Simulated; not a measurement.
# Y3Sb3Rh3, a composed functional: a self-consistent calculation at fixed positions

Program: an electronic-structure code (development build), plane waves with its own PAW datasets. The cell is a slab in vacuum. It was generated, and needn't be a real material.

## Input

Lengths are in Å, energies in eV and positions fractional. Keys for the starting density, mixing and convergence are left out.

```yaml
crystal:
  lattice:
    - [4.613528, 0.0, 0.0]
    - [2.312203, 3.905369, 0.0]
    - [0.0, 0.0, 21.525617]
  atoms:
    - { symbol: "Y", position: [0.692727, 0.790381, 0.133537] }
    - { symbol: "Y", position: [0.045141, 0.13809, 0.314241] }
    - { symbol: "Y", position: [0.366439, 0.487252, 0.473462] }
    - { symbol: Sb, position: [0.076296, 0.104905, 0.036991] }
    - { symbol: Sb, position: [0.395006, 0.456226, 0.210553] }
    - { symbol: Sb, position: [0.77535, 0.77441, 0.383401] }
    - { symbol: Rh, position: [0.421601, 0.464103, 0.09048] }
    - { symbol: Rh, position: [0.72879, 0.814192, 0.257348] }
    - { symbol: Rh, position: [0.077077, 0.156005, 0.436304] }
kpoints:
  mp_grid: { grid: [5, 5, 1], shift: [0.5, 0.5, 0.0] }
magnetization:
  spin_polarized: false
scf:
  occupations: { method: fermi_dirac, width: 0.0334 }
  lower_state_search: "off"
hamiltonian:
  pseudopotentials: { kind: paw }
  xc: { exchange: { b88: 0.5, rpw86: 0.5 }, correlation: lda }
basis:
  ecutwfc: 420
```

## Result

- Free energy: -50946.0519 eV per cell, -5660.6724 eV per atom (its zero depends on the PAW datasets)
- Energy extrapolated to zero smearing: -50946.0416 eV per cell
- Valence electrons: 129
- k-points at the start of the run: 13
- Spin: not polarised

Electrons near each atom are the smooth valence density's integral over a sphere (radii in Å: Y 1.40, Sb 1.40, Rh 1.40). The spheres may overlap, only waves up to 11 Å⁻¹ are summed, and the values aren't ionic charges.

| Atom | Electrons |
|---|---|
| Y 1 | 9.13 |
| Y 2 | 9.08 |
| Y 3 | 8.99 |
| Sb 4 | 13.06 |
| Sb 5 | 13.34 |
| Sb 6 | 13.40 |
| Rh 7 | 16.41 |
| Rh 8 | 16.48 |
| Rh 9 | 16.51 |

Long-wave Fourier components of the smooth valence density, as its integral over the cell times exp(-iG·r), in electrons:

| h k l | d, Å | Re | Im |
|---|---|---|---|
| 0 0 1 | 21.526 | -2.68 | -79.9 |
| 0 0 2 | 10.763 | 5.17 | 0.12 |
| 0 0 3 | 7.175 | -3.53 | -30.9 |
| 0 0 4 | 5.381 | 4.62 | 2.72 |
| 0 0 5 | 4.305 | -0.53 | -33.9 |
| 1 1 0 | 3.975 | -0.73 | -0.42 |
| 1 0 0 | 3.970 | 0.81 | -0.65 |
| 1 1 1 | 3.909 | 17.5 | 13.9 |
| 1 1 -1 | 3.909 | 5.45 | -2.31 |
| 0 1 0 | 3.905 | -1.00 | 0.30 |
| 1 0 1 | 3.904 | -5.06 | 0.24 |
| 1 0 -1 | 3.904 | -22.9 | -9.35 |
| 0 1 1 | 3.843 | 1.88 | 0.59 |
| 0 1 -1 | 3.843 | -15.9 | -2.71 |

This state isn't known to be the ground state.
